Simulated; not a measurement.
# Ga12P11, r2SCAN: a self-consistent calculation at fixed positions

Program: an electronic-structure code (development build), plane waves with its own PAW datasets. The cell is a crystal's, with a point defect. It was generated, and needn't be a real material.

## Input

Lengths are in Å, energies in eV and positions fractional. Keys for the starting density, mixing and convergence are left out.

```yaml
crystal:
  lattice:
    - [0.0, 5.50151112, 5.50151112]
    - [5.50151112, 0.0, 5.50151112]
    - [8.25226669, 8.25226669, 0.0]
  atoms:
    - { symbol: Ga, position: [0.0, 0.0, 0.0] }
    - { symbol: Ga, position: [0.0, 0.0, 0.333333333] }
    - { symbol: Ga, position: [0.0, 0.0, 0.666666667] }
    - { symbol: Ga, position: [0.0, 0.5, 0.0] }
    - { symbol: Ga, position: [0.0, 0.5, 0.333333333] }
    - { symbol: Ga, position: [0.020722892, 0.493092369, 0.66206158], spin: 0.25 }
    - { symbol: Ga, position: [0.5, 0.0, 0.0] }
    - { symbol: Ga, position: [0.5, 0.0, 0.333333333] }
    - { symbol: Ga, position: [0.493092369, 0.020722892, 0.66206158], spin: 0.25 }
    - { symbol: Ga, position: [0.493092369, 0.493092369, 0.013815261], spin: 0.25 }
    - { symbol: Ga, position: [0.5, 0.5, 0.333333333] }
    - { symbol: Ga, position: [0.493092369, 0.493092369, 0.66206158], spin: 0.25 }
    - { symbol: P, position: [0.125, 0.125, 0.083333333] }
    - { symbol: P, position: [0.125, 0.125, 0.416666667] }
    - { symbol: P, position: [0.125, 0.125, 0.75] }
    - { symbol: P, position: [0.125, 0.625, 0.083333333] }
    - { symbol: P, position: [0.125, 0.625, 0.416666667] }
    - { symbol: P, position: [0.125, 0.625, 0.75] }
    - { symbol: P, position: [0.625, 0.125, 0.083333333] }
    - { symbol: P, position: [0.625, 0.125, 0.416666667] }
    - { symbol: P, position: [0.625, 0.125, 0.75] }
    - { symbol: P, position: [0.625, 0.625, 0.083333333] }
    - { symbol: P, position: [0.625, 0.625, 0.416666667] }
kpoints:
  mp_grid: { grid: [3, 3, 2], shift: [0.5, 0.5, 0.0] }
magnetization:
  spin_polarized: true
scf:
  occupations: { method: fermi_dirac }
hamiltonian:
  pseudopotentials: { kind: paw }
  xc: r2scan
basis:
  ecutwfc: 500
total_charge: 2
```

## Result

- Free energy: -53856.0264 eV per cell, -2341.5664 eV per atom (its zero depends on the PAW datasets)
- Energy extrapolated to zero smearing: -53855.9730 eV per cell
- Valence electrons: 209
- k-points at the start of the run: 8
- Spin: collinear, with every site's spin moment under 0.01 μB

Electrons near each atom are the smooth valence density's integral over a sphere (radii in Å: Ga 1.40, P 1.39). The spheres may overlap, only waves up to 11 Å⁻¹ are summed, and the values aren't ionic charges.

| Atom | Electrons |
|---|---|
| Ga 1 | 12.20 |
| Ga 2 | 12.20 |
| Ga 3 | 12.20 |
| Ga 4 | 12.20 |
| Ga 5 | 12.20 |
| Ga 6 | 12.07 |
| Ga 7 | 12.20 |
| Ga 8 | 12.20 |
| Ga 9 | 12.07 |
| Ga 10 | 12.06 |
| Ga 11 | 12.18 |
| Ga 12 | 12.06 |
| P 13 | 4.57 |
| P 14 | 4.59 |
| P 15 | 4.60 |
| P 16 | 4.59 |
| P 17 | 4.60 |
| P 18 | 4.60 |
| P 19 | 4.59 |
| P 20 | 4.60 |
| P 21 | 4.60 |
| P 22 | 4.58 |
| P 23 | 4.58 |

Long-wave Fourier components of the smooth valence density, as its integral over the cell times exp(-iG·r), in electrons:

| h k l | d, Å | Re | Im |
|---|---|---|---|
| 0 0 1 | 9.529 | -0.97 | -6.29 |
| 1 1 1 | 6.738 | -6.57 | -1.38 |
| 0 1 1 | 6.353 | 5.37 | 4.81 |
| 1 0 1 | 6.353 | 5.37 | 4.81 |
| 0 1 0 | 6.353 | 2.97 | -5.99 |
| 1 0 0 | 6.353 | 2.97 | -5.99 |
| 1 1 2 | 5.502 | 1.93 | -5.89 |
| 1 1 0 | 5.502 | -0.01 | 7.68 |
| 0 0 2 | 4.764 | 5.14 | -2.68 |
| 1 0 2 | 4.622 | -4.85 | 5.17 |
| 0 1 2 | 4.622 | -4.85 | 5.17 |
| 0 1 -1 | 4.622 | -3.94 | -2.68 |
| 1 0 -1 | 4.622 | -3.94 | -2.68 |
| 1 1 3 | 3.890 | 2.54 | -0.02 |

This state isn't known to be the ground state.
